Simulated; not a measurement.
# Tl2Rb2I6, revPBE0: a self-consistent calculation at fixed positions

Program: an electronic-structure code (development build), plane waves with its own PAW datasets. The cell is a known structure type with other elements put in, at an estimated volume. It was generated, and needn't be a real material.

## Input

Lengths are in Å, energies in eV and positions fractional. Keys for the starting density, mixing and convergence are left out.

```yaml
crystal:
  lattice:
    - [3.397588, 3.996474, 5.94726]
    - [3.397588, -3.996474, 5.94726]
    - [8.792042, 0.0, 0.0]
  atoms:
    - { symbol: Tl, position: [0.0, 0.0, 0.0] }
    - { symbol: Tl, position: [0.5, 0.5, 0.5] }
    - { symbol: Rb, position: [0.7328, 0.7328, 0.7643] }
    - { symbol: Rb, position: [0.2672, 0.2672, 0.2357] }
    - { symbol: I, position: [0.27012, 0.80132, 0.18228] }
    - { symbol: I, position: [0.19868, 0.72988, 0.81772] }
    - { symbol: I, position: [0.72988, 0.19868, 0.81772] }
    - { symbol: I, position: [0.80132, 0.27012, 0.18228] }
    - { symbol: I, position: [0.71716, 0.71716, 0.35074] }
    - { symbol: I, position: [0.28284, 0.28284, 0.64926] }
kpoints:
  mp_grid: { grid: [2, 2, 1], shift: [0, 0, 0] }
magnetization:
  spin_polarized: false
scf:
  occupations: { method: fermi_dirac, width: 0.0851 }
hamiltonian:
  pseudopotentials: { kind: paw }
  xc: revpbe0
basis:
  ecutwfc: 420
```

## Result

The hybrid ran on the mesh above. Its free energy and density were then corrected to a 3×3×3 mesh, by adding the change that a revPBE run showed between the two meshes.

- Free energy: -74586.2894 eV per cell, -7458.6289 eV per atom (its zero depends on the PAW datasets)
- Valence electrons: 146
- k-points at the start of the run: 3
- Spin: not polarised

Electrons near each atom are the smooth valence density's integral over a sphere (radii in Å: Tl 1.40, Rb 1.40, I 1.40). The spheres may overlap, only waves up to 11 Å⁻¹ are summed, and the values aren't ionic charges.

| Atom | Electrons |
|---|---|
| Tl 1 | 11.45 |
| Tl 2 | 11.43 |
| Rb 3 | 7.44 |
| Rb 4 | 7.44 |
| I 5 | 15.19 |
| I 6 | 15.19 |
| I 7 | 15.19 |
| I 8 | 15.19 |
| I 9 | 15.23 |
| I 10 | 15.23 |

Long-wave Fourier components of the smooth valence density, as its integral over the cell times exp(-iG·r), in electrons:

| h k l | d, Å | Re | Im |
|---|---|---|---|
| 0 0 1 | 7.634 | 8.61 | 0.00 |
| 0 1 0 | 6.634 | -2.07 | 0.00 |
| 1 0 0 | 6.634 | -2.07 | 0.00 |
| 1 1 1 | 6.512 | 7.04 | 0.00 |
| 1 1 0 | 5.947 | 33.7 | 0.00 |
| 0 1 1 | 5.877 | 35.3 | 0.00 |
| 1 0 1 | 5.877 | 35.3 | 0.00 |
| 0 1 -1 | 4.437 | 15.9 | 0.00 |
| 1 0 -1 | 4.437 | 15.9 | 0.00 |
| 1 1 2 | 4.335 | -0.65 | 0.00 |
| 1 -1 0 | 3.997 | 4.73 | 0.00 |
| 1 2 1 | 3.964 | 2.07 | 0.00 |
| 2 1 1 | 3.964 | 2.07 | 0.00 |
| 1 1 -1 | 3.855 | 55.3 | 0.00 |

This state isn't known to be the ground state.
